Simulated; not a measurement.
# EuCuGa3C, PBE: a self-consistent calculation at fixed positions

Program: an electronic-structure code (development build), plane waves with its own PAW datasets. The cell is a crystal's, with a point defect. It was generated, and needn't be a real material.

## Input

Lengths are in Å, energies in eV and positions fractional. Keys for the starting density, mixing and convergence are left out.

```yaml
crystal:
  lattice:
    - [-0.002034, 4.641922, 0.078604]
    - [4.464837, -0.002034, 0.020714]
    - [2.205405, 2.221297, -5.428327]
  atoms:
    - { symbol: Eu, position: [0.11135, 0.095328, 0.718948] }
    - { symbol: Cu, position: [0.517273, 0.53435, 0.960293] }
    - { symbol: Ga, position: [0.883932, 0.388256, 0.211662] }
    - { symbol: Ga, position: [0.3937, 0.874672, 0.244064] }
    - { symbol: Ga, position: [0.74626, 0.761438, 0.520909] }
    - { symbol: C, position: [0.074687, 0.774777, 0.177197] }
kpoints:
  mp_grid: { grid: [4, 4, 4], shift: [0.0, 0.0, 0.0] }
magnetization:
  spin_polarized: false
scf:
  occupations: { method: fermi_dirac }
  lower_state_search: "off"
hamiltonian:
  pseudopotentials: { kind: paw }
  xc: pbe
basis:
  ecutwfc: 420
```

## Result

- Free energy: -26983.3314 eV per cell, -4497.2219 eV per atom (its zero depends on the PAW datasets)
- Energy extrapolated to zero smearing: -26982.8825 eV per cell
- Valence electrons: 79
- k-points at the start of the run: 36
- Spin: not polarised

Electrons near each atom are the smooth valence density's integral over a sphere (radii in Å: Eu 1.40, Cu 1.40, Ga 1.40, C 1.06). The spheres may overlap, only waves up to 11 Å⁻¹ are summed, and the values aren't ionic charges.

| Atom | Electrons |
|---|---|
| Eu 1 | 14.69 |
| Cu 2 | 18.42 |
| Ga 3 | 12.31 |
| Ga 4 | 12.46 |
| Ga 5 | 12.11 |
| C 6 | 3.93 |

Long-wave Fourier components of the smooth valence density, as its integral over the cell times exp(-iG·r), in electrons:

| h k l | d, Å | Re | Im |
|---|---|---|---|
| 0 0 1 | 5.475 | 7.54 | -6.21 |
| 1 0 0 | 4.327 | -4.82 | 3.63 |
| 1 0 1 | 4.220 | -9.61 | -3.12 |
| 0 1 0 | 4.148 | -5.26 | 10.9 |
| 0 1 1 | 4.121 | -11.6 | 0.20 |
| 1 -1 0 | 3.219 | 14.9 | -0.16 |
| 1 1 1 | 3.215 | 17.1 | 1.11 |
| 1 0 -1 | 2.919 | -16.3 | -7.58 |
| 0 1 -1 | 2.839 | -22.6 | -8.93 |
| 1 0 2 | 2.821 | -18.2 | 2.62 |
| 0 1 2 | 2.813 | -20.3 | 5.99 |
| 1 1 0 | 2.811 | 6.27 | -28.3 |
| 1 -1 -1 | 2.796 | 1.23 | -31.5 |
| 1 -1 1 | 2.754 | -0.06 | 30.6 |

This state isn't known to be the ground state.
